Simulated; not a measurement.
# Se6As4, a composed functional: a self-consistent calculation at fixed positions

Program: an electronic-structure code (development build), plane waves with its own PAW datasets. The cell is a known structure type with other elements put in, then strained and with its atoms displaced. It was generated, and needn't be a real material.

## Input

Lengths are in Å, energies in eV and positions fractional. Keys for the starting density, mixing and convergence are left out.

```yaml
crystal:
  lattice:
    - [0.137155, 3.900432, -0.053064]
    - [6.904407, -1.704751, -0.018307]
    - [0.898416, 0.159742, -9.278867]
  atoms:
    - { symbol: Se, position: [0.376883, 0.739042, 0.960346] }
    - { symbol: Se, position: [0.584234, 0.25117, 0.030683] }
    - { symbol: Se, position: [0.808876, 0.54483, 0.658642] }
    - { symbol: Se, position: [0.186824, 0.437179, 0.323177] }
    - { symbol: As, position: [0.619116, 0.233855, 0.555872] }
    - { symbol: As, position: [0.422, 0.773865, 0.442971] }
    - { symbol: Se, position: [0.056488, 0.075415, 0.729017] }
    - { symbol: Se, position: [0.989827, 0.927896, 0.266786] }
    - { symbol: As, position: [0.21349, 0.421819, 0.849851] }
    - { symbol: As, position: [0.812241, 0.621574, 0.13258] }
kpoints:
  mp_grid: { grid: [3, 2, 1], shift: [0, 0, 0] }
magnetization:
  spin_polarized: false
scf:
  occupations: { method: fermi_dirac }
hamiltonian:
  pseudopotentials: { kind: paw }
  xc:
    exchange: hjs_pbesol
    correlation: pbesol
    exx: { coeff: 0.345, omega: 0.18 }
basis:
  ecutwfc: 420
```

## Result

The hybrid ran on the mesh above. Its free energy and density were then corrected to a 5×3×2 mesh, by adding the change that a PBEsol run showed between the two meshes.

- Free energy: -51986.9349 eV per cell, -5198.6935 eV per atom (its zero depends on the PAW datasets)
- Valence electrons: 156
- k-points at the start of the run: 4
- Spin: not polarised

Electrons near each atom are the smooth valence density's integral over a sphere (radii in Å: Se 1.40, As 1.40). The spheres may overlap, only waves up to 11 Å⁻¹ are summed, and the values aren't ionic charges.

| Atom | Electrons |
|---|---|
| Se 1 | 14.97 |
| Se 2 | 14.82 |
| Se 3 | 14.96 |
| Se 4 | 14.81 |
| As 5 | 13.66 |
| As 6 | 13.54 |
| Se 7 | 14.82 |
| Se 8 | 14.84 |
| As 9 | 13.74 |
| As 10 | 13.72 |

Long-wave Fourier components of the smooth valence density, as its integral over the cell times exp(-iG·r), in electrons:

| h k l | d, Å | Re | Im |
|---|---|---|---|
| 0 0 1 | 9.270 | 2.41 | 0.82 |
| 0 1 0 | 6.924 | -21.0 | 0.92 |
| 0 1 1 | 5.838 | 11.9 | 0.20 |
| 0 1 -1 | 5.297 | -25.2 | 5.22 |
| 0 0 2 | 4.635 | -1.75 | -1.28 |
| 0 1 2 | 4.046 | -12.7 | 1.62 |
| 1 0 0 | 3.814 | 2.23 | -3.96 |
| 0 1 -2 | 3.683 | 3.44 | 1.82 |
| 1 -1 0 | 3.683 | 0.22 | -2.47 |
| 1 0 1 | 3.597 | -4.17 | -6.31 |
| 0 2 0 | 3.462 | -5.42 | -0.44 |
| 1 0 -1 | 3.462 | -5.40 | -2.65 |
| 1 -1 -1 | 3.424 | 2.62 | 0.08 |
| 1 -1 1 | 3.421 | 2.50 | -3.91 |

This state isn't known to be the ground state.
